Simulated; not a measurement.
# Si2Tb2Al3, r2SCAN: a self-consistent calculation at fixed positions

Program: an electronic-structure code (development build), plane waves with its own PAW datasets. The cell is a known structure type with other elements put in, at an estimated volume. It was generated, and needn't be a real material.

## Input

Lengths are in Å, energies in eV and positions fractional. Keys for the starting density, mixing and convergence are left out.

```yaml
crystal:
  lattice:
    - [0.0, 4.004639, 0.0]
    - [5.042585, -2.00232, 0.0]
    - [1.252722, 0.0, -6.420775]
  atoms:
    - { symbol: Si, position: [0.0934, 0.1868, 0.3604] }
    - { symbol: Si, position: [0.9066, 0.8132, 0.6396] }
    - { symbol: Tb, position: [0.61948, 0.23896, 0.67799] }
    - { symbol: Tb, position: [0.38052, 0.76104, 0.32201] }
    - { symbol: Al, position: [0.0, 0.0, 0.0] }
    - { symbol: Al, position: [0.3055, 0.611, 0.8662] }
    - { symbol: Al, position: [0.6945, 0.389, 0.1338] }
kpoints:
  mp_grid: { grid: [5, 4, 3], shift: [0.0, 0.0, 0.0] }
magnetization:
  spin_polarized: false
scf:
  occupations: { method: fermi_dirac }
  lower_state_search: standard
hamiltonian:
  pseudopotentials: { kind: paw }
  xc: r2scan
basis:
  ecutwfc: 500
```

## Result

- Free energy: -22805.6927 eV per cell, -3257.9561 eV per atom (its zero depends on the PAW datasets)
- Energy extrapolated to zero smearing: -22805.5866 eV per cell
- Valence electrons: 55
- k-points at the start of the run: 31
- Spin: not polarised

Electrons near each atom are the smooth valence density's integral over a sphere (radii in Å: Si 1.40, Tb 1.40, Al 1.40). The spheres may overlap, only waves up to 11 Å⁻¹ are summed, and the values aren't ionic charges.

| Atom | Electrons |
|---|---|
| Si 1 | 3.60 |
| Si 2 | 3.60 |
| Tb 3 | 16.95 |
| Tb 4 | 16.95 |
| Al 5 | 2.09 |
| Al 6 | 2.14 |
| Al 7 | 2.14 |

Long-wave Fourier components of the smooth valence density, as its integral over the cell times exp(-iG·r), in electrons:

| h k l | d, Å | Re | Im |
|---|---|---|---|
| 0 0 1 | 6.421 | -13.5 | 0.00 |
| 0 1 0 | 4.949 | 3.22 | 0.00 |
| 0 1 1 | 4.343 | 19.7 | 0.00 |
| 1 0 0 | 3.712 | -16.3 | 0.00 |
| 1 -1 0 | 3.712 | -16.3 | 0.00 |
| 0 1 -1 | 3.601 | -22.0 | 0.00 |
| 1 0 1 | 3.319 | -8.66 | 0.00 |
| 1 -1 -1 | 3.319 | -8.67 | 0.00 |
| 0 0 2 | 3.210 | -15.0 | 0.00 |
| 1 0 -1 | 3.118 | 21.4 | 0.00 |
| 1 -1 1 | 3.118 | 21.4 | 0.00 |
| 0 1 2 | 2.965 | -17.2 | 0.00 |
| 1 1 0 | 2.546 | 12.7 | 0.00 |
| 1 -2 0 | 2.546 | 12.7 | 0.00 |

This state isn't known to be the ground state.
